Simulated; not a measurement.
# BiSb, r2SCAN: a self-consistent calculation at fixed positions

Program: an electronic-structure code (development build), plane waves with its own PAW datasets. The cell is a known structure type with other elements put in, at an estimated volume. It was generated, and needn't be a real material.

## Input

Lengths are in Å, energies in eV and positions fractional. Keys for the starting density, mixing and convergence are left out.

```yaml
crystal:
  lattice:
    - [3.927379, 0.0, 0.0]
    - [0.0, 3.927379, 0.0]
    - [0.0, 0.0, 3.927379]
  atoms:
    - { symbol: Bi, position: [0.0, 0.0, 0.0] }
    - { symbol: Sb, position: [0.5, 0.5, 0.5] }
kpoints:
  mp_grid: { grid: [5, 5, 5], shift: [0.0, 0.0, 0.0] }
magnetization:
  spin_polarized: false
scf:
  occupations: { method: fermi_dirac, width: 0.0375 }
  lower_state_search: "off"
hamiltonian:
  pseudopotentials: { kind: paw }
  xc: r2scan
basis:
  ecutwfc: 500
```

## Result

- Free energy: -18909.5045 eV per cell, -9454.7522 eV per atom (its zero depends on the PAW datasets)
- Energy extrapolated to zero smearing: -18909.4954 eV per cell
- Valence electrons: 30
- k-points at the start of the run: 10
- Spin: not polarised

Electrons near each atom are the smooth valence density's integral over a sphere (radii in Å: Bi 1.40, Sb 1.40). The spheres may overlap, only waves up to 11 Å⁻¹ are summed, and the values aren't ionic charges.

| Atom | Electrons |
|---|---|
| Bi 1 | 12.70 |
| Sb 2 | 12.95 |

Long-wave Fourier components of the smooth valence density, as its integral over the cell times exp(-iG·r), in electrons:

| h k l | d, Å | Re | Im |
|---|---|---|---|
| 0 0 1 | 3.927 | -0.72 | 0.00 |
| 0 1 0 | 3.927 | -0.72 | 0.00 |
| 1 0 0 | 3.927 | -0.72 | 0.00 |
| 0 1 1 | 2.777 | 15.4 | 0.00 |
| 0 1 -1 | 2.777 | 15.4 | 0.00 |
| 1 0 1 | 2.777 | 15.4 | 0.00 |
| 1 0 -1 | 2.777 | 15.4 | 0.00 |
| 1 1 0 | 2.777 | 15.4 | 0.00 |
| 1 -1 0 | 2.777 | 15.4 | 0.00 |
| 1 1 1 | 2.268 | -1.28 | 0.00 |
| 1 1 -1 | 2.268 | -1.28 | 0.00 |
| 1 -1 1 | 2.268 | -1.28 | 0.00 |
| 1 -1 -1 | 2.268 | -1.28 | 0.00 |
| 0 0 2 | 1.964 | 9.89 | 0.00 |

This state isn't known to be the ground state.
